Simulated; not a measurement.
# F6BaPrCs2, PBE: a self-consistent calculation at fixed positions

Program: an electronic-structure code (development build), plane waves with its own PAW datasets. The cell is a known structure type with other elements put in, then strained and with its atoms displaced. It was generated, and needn't be a real material.

## Input

Lengths are in Å, energies in eV and positions fractional. Keys for the starting density, mixing and convergence are left out.

```yaml
crystal:
  lattice:
    - [0.079903, 4.900247, 4.933268]
    - [4.839971, 0.069055, 4.944116]
    - [4.707729, 4.778853, 0.201297]
  atoms:
    - { symbol: F, position: [0.759632, 0.240486, 0.211221] }
    - { symbol: F, position: [0.225633, 0.782194, 0.227209] }
    - { symbol: F, position: [0.215434, 0.771707, 0.785199] }
    - { symbol: F, position: [0.760746, 0.212684, 0.789254] }
    - { symbol: F, position: [0.228214, 0.220964, 0.771902] }
    - { symbol: F, position: [0.763951, 0.783948, 0.217858] }
    - { symbol: Ba, position: [0.509134, 0.483096, 0.506076] }
    - { symbol: Pr, position: [0.003783, 0.999287, 0.002345] }
    - { symbol: Cs, position: [0.253454, 0.24222, 0.255857] }
    - { symbol: Cs, position: [0.751835, 0.75114, 0.741943] }
kpoints:
  mp_grid: { grid: [3, 3, 4], shift: [0.5, 0.5, 0.5] }
magnetization:
  spin_polarized: false
scf:
  occupations: { method: fermi_dirac }
  lower_state_search: "off"
hamiltonian:
  pseudopotentials: { kind: paw }
  xc: pbe
basis:
  ecutwfc: 420
```

## Result

- Free energy: -29089.2059 eV per cell, -2908.9206 eV per atom (its zero depends on the PAW datasets)
- Energy extrapolated to zero smearing: -29088.9018 eV per cell
- Valence electrons: 83
- k-points at the start of the run: 18
- Spin: not polarised

Electrons near each atom are the smooth valence density's integral over a sphere (radii in Å: F 0.96, Ba 1.40, Pr 1.40, Cs 1.40). The spheres may overlap, only waves up to 11 Å⁻¹ are summed, and the values aren't ionic charges.

| Atom | Electrons |
|---|---|
| F 1 | 6.74 |
| F 2 | 6.73 |
| F 3 | 6.74 |
| F 4 | 6.72 |
| F 5 | 6.73 |
| F 6 | 6.71 |
| Ba 7 | 7.39 |
| Pr 8 | 10.91 |
| Cs 9 | 6.69 |
| Cs 10 | 6.69 |

Long-wave Fourier components of the smooth valence density, as its integral over the cell times exp(-iG·r), in electrons:

| h k l | d, Å | Re | Im |
|---|---|---|---|
| 1 1 1 | 5.665 | 8.65 | -0.17 |
| 0 1 0 | 5.561 | 10.0 | -0.71 |
| 1 0 0 | 5.541 | 7.58 | 0.42 |
| 0 0 1 | 5.358 | 10.2 | 0.08 |
| 1 1 0 | 4.832 | 17.5 | 1.26 |
| 1 0 1 | 4.802 | 17.4 | 1.18 |
| 0 1 1 | 4.730 | 17.6 | 0.10 |
| 2 1 1 | 3.476 | 7.59 | -0.45 |
| 1 2 1 | 3.458 | 8.04 | 0.39 |
| 1 -1 0 | 3.391 | 7.53 | -2.31 |
| 1 1 2 | 3.349 | 7.83 | 0.38 |
| 0 1 -1 | 3.340 | 7.90 | 0.05 |
| 1 0 -1 | 3.307 | 7.26 | 0.15 |
| 2 2 1 | 2.973 | -1.10 | -0.63 |

This state isn't known to be the ground state.
